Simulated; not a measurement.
# F4B4, BLYP: a self-consistent calculation at fixed positions

Program: an electronic-structure code (development build), plane waves with its own PAW datasets. The cell is a known structure type with other elements put in, then strained and with its atoms displaced. It was generated, and needn't be a real material.

## Input

Lengths are in Å, energies in eV and positions fractional. Keys for the starting density, mixing and convergence are left out.

```yaml
crystal:
  lattice:
    - [4.607121, -0.028164, -0.044571]
    - [-0.018206, 2.982198, -0.02228]
    - [-0.047415, -0.036664, 4.987301]
  atoms:
    - { symbol: F, position: [0.011561, 0.234114, 0.180895] }
    - { symbol: F, position: [0.504211, 0.779531, 0.680851] }
    - { symbol: F, position: [0.513059, 0.236006, 0.338631] }
    - { symbol: F, position: [0.027142, 0.745383, 0.824386] }
    - { symbol: B, position: [0.188863, 0.286551, 0.606855] }
    - { symbol: B, position: [0.283766, 0.7765, 0.063354] }
    - { symbol: B, position: [0.71069, 0.204704, 0.862567] }
    - { symbol: B, position: [0.756919, 0.716598, 0.411478] }
kpoints:
  mp_grid: { grid: [4, 6, 4], shift: [0.5, 0.5, 0.5] }
magnetization:
  spin_polarized: false
scf:
  occupations: { method: cold, width: 0.0132 }
  lower_state_search: "off"
hamiltonian:
  pseudopotentials: { kind: paw }
  xc: blyp
basis:
  ecutwfc: 420
```

## Result

- Free energy: -3848.1573 eV per cell, -481.0197 eV per atom (its zero depends on the PAW datasets)
- Energy extrapolated to zero smearing: -3848.1573 eV per cell
- Valence electrons: 40
- k-points at the start of the run: 48
- Spin: not polarised

Electrons near each atom are the smooth valence density's integral over a sphere (radii in Å: F 0.96, B 1.15). The spheres may overlap, only waves up to 11 Å⁻¹ are summed, and the values aren't ionic charges.

| Atom | Electrons |
|---|---|
| F 1 | 6.69 |
| F 2 | 6.77 |
| F 3 | 6.71 |
| F 4 | 6.78 |
| B 5 | 2.20 |
| B 6 | 2.37 |
| B 7 | 2.25 |
| B 8 | 2.29 |

Long-wave Fourier components of the smooth valence density, as its integral over the cell times exp(-iG·r), in electrons:

| h k l | d, Å | Re | Im |
|---|---|---|---|
| 0 0 1 | 4.986 | -0.62 | 1.16 |
| 1 0 0 | 4.606 | -0.13 | -0.67 |
| 1 0 -1 | 3.417 | 8.34 | -1.12 |
| 1 0 1 | 3.351 | 9.68 | -1.79 |
| 0 1 0 | 2.982 | 1.79 | -0.22 |
| 0 1 -1 | 2.576 | 15.4 | 0.94 |
| 0 1 1 | 2.542 | -15.3 | 0.81 |
| 1 -1 0 | 2.517 | -1.90 | 0.32 |
| 0 0 2 | 2.493 | -10.2 | 0.90 |
| 1 1 0 | 2.489 | -0.36 | -0.15 |
| 2 0 0 | 2.303 | 15.9 | -3.25 |
| 1 -1 1 | 2.249 | -1.28 | -1.32 |
| 1 1 -1 | 2.248 | 3.05 | -0.16 |
| 1 -1 -1 | 2.245 | -1.17 | 2.05 |

This state isn't known to be the ground state.
